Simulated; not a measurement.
# O6WBa2Ni, r2SCAN: a self-consistent calculation at fixed positions

Program: an electronic-structure code (development build), plane waves with its own PAW datasets. The cell is a known structure type with other elements put in, at an estimated volume. It was generated, and needn't be a real material.

## Input

Lengths are in Å, energies in eV and positions fractional. Keys for the starting density, mixing and convergence are left out.

```yaml
crystal:
  lattice:
    - [0.0, 4.123604, 4.123604]
    - [4.123604, 0.0, 4.123604]
    - [4.123604, 4.123604, 0.0]
  atoms:
    - { symbol: O, position: [0.75, 0.25, 0.25] }
    - { symbol: O, position: [0.25, 0.75, 0.25] }
    - { symbol: O, position: [0.25, 0.75, 0.75] }
    - { symbol: O, position: [0.75, 0.25, 0.75] }
    - { symbol: O, position: [0.25, 0.25, 0.75] }
    - { symbol: O, position: [0.75, 0.75, 0.25] }
    - { symbol: W, position: [0.0, 0.0, 0.0] }
    - { symbol: Ba, position: [0.25, 0.25, 0.25] }
    - { symbol: Ba, position: [0.75, 0.75, 0.75] }
    - { symbol: Ni, position: [0.5, 0.5, 0.5] }
kpoints:
  mp_grid: { grid: [4, 4, 4], shift: [0.0, 0.0, 0.0] }
magnetization:
  spin_polarized: false
scf:
  occupations: { method: cold, width: 0.1371 }
  lower_state_search: "off"
hamiltonian:
  pseudopotentials: { kind: paw }
  xc: r2scan
basis:
  ecutwfc: 500
```

## Result

- Free energy: -31590.6610 eV per cell, -3159.0661 eV per atom (its zero depends on the PAW datasets)
- Energy extrapolated to zero smearing: -31590.6507 eV per cell
- Valence electrons: 88
- k-points at the start of the run: 8
- Spin: not polarised

Electrons near each atom are the smooth valence density's integral over a sphere (radii in Å: O 0.95, W 1.40, Ba 1.40, Ni 1.38). The spheres may overlap, only waves up to 11 Å⁻¹ are summed, and the values aren't ionic charges.

| Atom | Electrons |
|---|---|
| O 1 | 5.66 |
| O 2 | 5.66 |
| O 3 | 5.66 |
| O 4 | 5.66 |
| O 5 | 5.66 |
| O 6 | 5.66 |
| W 7 | 12.46 |
| Ba 8 | 7.36 |
| Ba 9 | 7.36 |
| Ni 10 | 17.65 |

Long-wave Fourier components of the smooth valence density, as its integral over the cell times exp(-iG·r), in electrons:

| h k l | d, Å | Re | Im |
|---|---|---|---|
| 0 0 1 | 4.761 | -5.52 | 0.00 |
| 0 1 0 | 4.761 | -5.52 | 0.00 |
| 1 0 0 | 4.761 | -5.52 | 0.00 |
| 1 1 1 | 4.761 | -5.52 | 0.00 |
| 0 1 1 | 4.124 | 24.2 | 0.00 |
| 1 0 1 | 4.124 | 24.2 | 0.00 |
| 1 1 0 | 4.124 | 24.2 | 0.00 |
| 0 1 -1 | 2.916 | 17.7 | 0.00 |
| 1 0 -1 | 2.916 | 17.7 | 0.00 |
| 1 1 2 | 2.916 | 17.7 | 0.00 |
| 1 2 1 | 2.916 | 17.7 | 0.00 |
| 1 -1 0 | 2.916 | 17.7 | 0.00 |
| 2 1 1 | 2.916 | 17.7 | 0.00 |
| 0 1 2 | 2.487 | -6.63 | 0.00 |

This state isn't known to be the ground state.
